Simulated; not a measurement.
# Te4Cs4Ru2, a composed functional: a self-consistent calculation at fixed positions

Program: an electronic-structure code (development build), plane waves with its own PAW datasets. The cell is a known structure type with other elements put in, at an estimated volume. It was generated, and needn't be a real material.

## Input

Lengths are in Å, energies in eV and positions fractional. Keys for the starting density, mixing and convergence are left out.

```yaml
crystal:
  lattice:
    - [0.0, 0.0, 7.134466]
    - [7.762482, 0.0, 0.0]
    - [3.881241, 7.320795, -3.567233]
  atoms:
    - { symbol: Te, position: [0.8911, 0.31, 0.7822] }
    - { symbol: Te, position: [0.1089, 0.69, 0.2178] }
    - { symbol: Te, position: [0.6089, 0.0922, 0.2178] }
    - { symbol: Te, position: [0.3911, 0.9078, 0.7822] }
    - { symbol: Cs, position: [0.1445, 0.1835, 0.289] }
    - { symbol: Cs, position: [0.8555, 0.8165, 0.711] }
    - { symbol: Cs, position: [0.3555, 0.4725, 0.711] }
    - { symbol: Cs, position: [0.6445, 0.5275, 0.289] }
    - { symbol: Ru, position: [0.25, 0.0, 0.0] }
    - { symbol: Ru, position: [0.75, 0.0, 0.0] }
kpoints:
  mp_grid: { grid: [3, 3, 3], shift: [0.0, 0.0, 0.5] }
magnetization:
  spin_polarized: false
scf:
  occupations: { method: fermi_dirac, width: 0.014 }
  lower_state_search: "off"
hamiltonian:
  pseudopotentials: { kind: paw }
  xc:
    exchange: { pbe: { weight: 1.0, kappa: 0.735, mu: 0.2313 } }
    correlation: lyp
basis:
  ecutwfc: 420
```

## Result

- Free energy: -62409.9472 eV per cell, -6240.9947 eV per atom (its zero depends on the PAW datasets)
- Energy extrapolated to zero smearing: -62409.9414 eV per cell
- Valence electrons: 132
- k-points at the start of the run: 8
- Spin: not polarised

Electrons near each atom are the smooth valence density's integral over a sphere (radii in Å: Te 1.40, Cs 1.40, Ru 1.40). The spheres may overlap, only waves up to 11 Å⁻¹ are summed, and the values aren't ionic charges.

| Atom | Electrons |
|---|---|
| Te 1 | 14.14 |
| Te 2 | 14.14 |
| Te 3 | 14.14 |
| Te 4 | 14.14 |
| Cs 5 | 6.70 |
| Cs 6 | 6.70 |
| Cs 7 | 6.70 |
| Cs 8 | 6.70 |
| Ru 9 | 14.76 |
| Ru 10 | 14.76 |

Long-wave Fourier components of the smooth valence density, as its integral over the cell times exp(-iG·r), in electrons:

| h k l | d, Å | Re | Im |
|---|---|---|---|
| 0 0 1 | 7.321 | 34.0 | 0.00 |
| 0 1 0 | 6.858 | 34.1 | 0.00 |
| 0 1 1 | 6.858 | 34.1 | 0.00 |
| 1 1 1 | 4.268 | 27.9 | 0.00 |
| 1 1 -1 | 4.268 | -27.9 | 0.00 |
| 1 -1 0 | 4.268 | -27.9 | 0.00 |
| 1 -1 -2 | 4.268 | 27.9 | 0.00 |
| 0 1 2 | 4.132 | 25.5 | 0.00 |
| 0 1 -1 | 4.132 | 25.5 | 0.00 |
| 0 2 1 | 3.881 | -24.2 | 0.00 |
| 0 0 2 | 3.660 | -32.8 | 0.00 |
| 2 0 -1 | 3.567 | 37.2 | 0.00 |
| 0 2 0 | 3.429 | 16.5 | 0.00 |
| 0 2 2 | 3.429 | 16.5 | 0.00 |

This state isn't known to be the ground state.
